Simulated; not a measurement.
# Co5Th, PBE: a self-consistent calculation at fixed positions

Program: an electronic-structure code (development build), plane waves with its own PAW datasets. The cell is strained, with displaced atoms. It was generated, and needn't be a real material.

## Input

Lengths are in Å, energies in eV and positions fractional. Keys for the starting density, mixing and convergence are left out.

```yaml
crystal:
  lattice:
    - [2.317788, 4.254961, -0.008099]
    - [-2.518036, 4.370574, -0.180802]
    - [0.138242, -0.0873, 3.97439]
  atoms:
    - { symbol: Co, position: [0.484025, 0.53846, 0.487316] }
    - { symbol: Co, position: [0.539318, 0.968537, 0.486809] }
    - { symbol: Co, position: [0.985251, 0.527642, 0.531598] }
    - { symbol: Co, position: [0.312053, 0.365858, 0.959085] }
    - { symbol: Co, position: [0.631265, 0.697556, 0.018221] }
    - { symbol: Th, position: [0.965989, 0.008678, 0.960728] }
kpoints:
  mp_grid: { grid: [4, 4, 5], shift: [0.0, 0.5, 0.0] }
magnetization:
  spin_polarized: false
scf:
  occupations: { method: fermi_dirac }
  lower_state_search: "off"
hamiltonian:
  pseudopotentials: { kind: paw }
  xc: pbe
basis:
  ecutwfc: 420
```

## Result

- Free energy: -38864.0323 eV per cell, -6477.3387 eV per atom (its zero depends on the PAW datasets)
- Energy extrapolated to zero smearing: -38863.8355 eV per cell
- Valence electrons: 97
- k-points at the start of the run: 40
- Spin: not polarised

Electrons near each atom are the smooth valence density's integral over a sphere (radii in Å: Co 1.39, Th 1.40). The spheres may overlap, only waves up to 11 Å⁻¹ are summed, and the values aren't ionic charges.

| Atom | Electrons |
|---|---|
| Co 1 | 17.03 |
| Co 2 | 17.24 |
| Co 3 | 17.21 |
| Co 4 | 17.03 |
| Co 5 | 17.23 |
| Th 6 | 8.71 |

Long-wave Fourier components of the smooth valence density, as its integral over the cell times exp(-iG·r), in electrons:

| h k l | d, Å | Re | Im |
|---|---|---|---|
| 1 1 0 | 4.306 | -21.3 | 1.23 |
| 0 1 0 | 4.291 | -21.9 | 11.4 |
| 1 0 0 | 4.130 | -22.9 | 2.04 |
| 0 0 1 | 3.964 | -8.39 | 4.01 |
| 0 1 -1 | 3.039 | -0.15 | -1.88 |
| 1 1 -1 | 2.979 | 9.38 | 2.92 |
| 1 0 1 | 2.918 | 6.40 | 0.83 |
| 1 1 1 | 2.858 | -0.09 | -1.60 |
| 1 0 -1 | 2.806 | -1.27 | -9.10 |
| 0 1 1 | 2.800 | 6.78 | -8.08 |
| 1 2 0 | 2.517 | 13.7 | -5.03 |
| 2 1 0 | 2.420 | 12.2 | 1.33 |
| 1 -1 0 | 2.412 | 12.3 | 14.3 |
| 1 2 -1 | 2.198 | 30.0 | -9.34 |

This state isn't known to be the ground state.
